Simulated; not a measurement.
# Mg2N4Be4, PBE: a self-consistent calculation at fixed positions

Program: an electronic-structure code (development build), plane waves with its own PAW datasets. The cell is strained, with displaced atoms. It was generated, and needn't be a real material.

## Input

Lengths are in Å, energies in eV and positions fractional. Keys for the starting density, mixing and convergence are left out.

```yaml
crystal:
  lattice:
    - [4.57524, 2.6567, 0.033445]
    - [-1.507708, 2.626611, -0.018104]
    - [0.044375, -0.010371, 5.31562]
  atoms:
    - { symbol: Mg, position: [0.986395, 0.980288, 0.01165] }
    - { symbol: Mg, position: [0.494216, 0.491613, 0.999117] }
    - { symbol: "N", position: [0.172637, 0.502849, 0.264621] }
    - { symbol: "N", position: [0.685528, 0.983881, 0.271841] }
    - { symbol: "N", position: [0.31756, 0.008323, 0.729414] }
    - { symbol: "N", position: [0.852076, 0.460793, 0.735913] }
    - { symbol: Be, position: [0.160941, 0.480793, 0.620792] }
    - { symbol: Be, position: [0.670812, 0.010318, 0.621276] }
    - { symbol: Be, position: [0.32111, 0.964045, 0.37356] }
    - { symbol: Be, position: [0.821377, 0.47449, 0.385181] }
kpoints:
  mp_grid: { grid: [4, 6, 4], shift: [0.0, 0.0, 0.0] }
magnetization:
  spin_polarized: false
scf:
  occupations: { method: fermi_dirac }
  lower_state_search: "off"
hamiltonian:
  pseudopotentials: { kind: paw }
  xc: pbe
basis:
  ecutwfc: 420
```

## Result

- Free energy: -5763.8368 eV per cell, -576.3837 eV per atom (its zero depends on the PAW datasets)
- Energy extrapolated to zero smearing: -5763.8368 eV per cell
- Valence electrons: 48
- k-points at the start of the run: 52
- Spin: not polarised

Electrons near each atom are the smooth valence density's integral over a sphere (radii in Å: Mg 1.40, N 1.02, Be 1.31). The spheres may overlap, only waves up to 11 Å⁻¹ are summed, and the values aren't ionic charges.

| Atom | Electrons |
|---|---|
| Mg 1 | 9.53 |
| Mg 2 | 9.32 |
| N 3 | 5.02 |
| N 4 | 5.02 |
| N 5 | 4.98 |
| N 6 | 5.02 |
| Be 7 | 3.23 |
| Be 8 | 2.82 |
| Be 9 | 2.97 |
| Be 10 | 3.09 |

Long-wave Fourier components of the smooth valence density, as the integral over the cell of the density times exp(-iG·r), in electrons:

| h k l | d, Å | Re | Im |
|---|---|---|---|
| 0 0 1 | 5.315 | 11.4 | -0.56 |
| 1 0 0 | 5.290 | 1.26 | 0.09 |
| 1 0 1 | 3.773 | 0.51 | 0.22 |
| 1 0 -1 | 3.726 | -0.58 | 0.44 |
| 0 1 0 | 3.028 | 0.02 | -0.21 |
| 0 0 2 | 2.658 | 1.08 | -0.86 |
| 2 0 0 | 2.645 | 5.51 | 2.10 |
| 0 1 -1 | 2.645 | -1.75 | 1.00 |
| 1 1 0 | 2.634 | 7.12 | 1.80 |
| 1 -1 0 | 2.623 | 6.59 | 0.55 |
| 0 1 1 | 2.618 | 1.16 | 0.12 |
| 1 0 2 | 2.387 | -1.24 | -0.54 |
| 2 0 1 | 2.380 | 5.48 | 2.06 |
| 1 -1 1 | 2.367 | 22.3 | -1.83 |

This state isn't known to be the ground state.
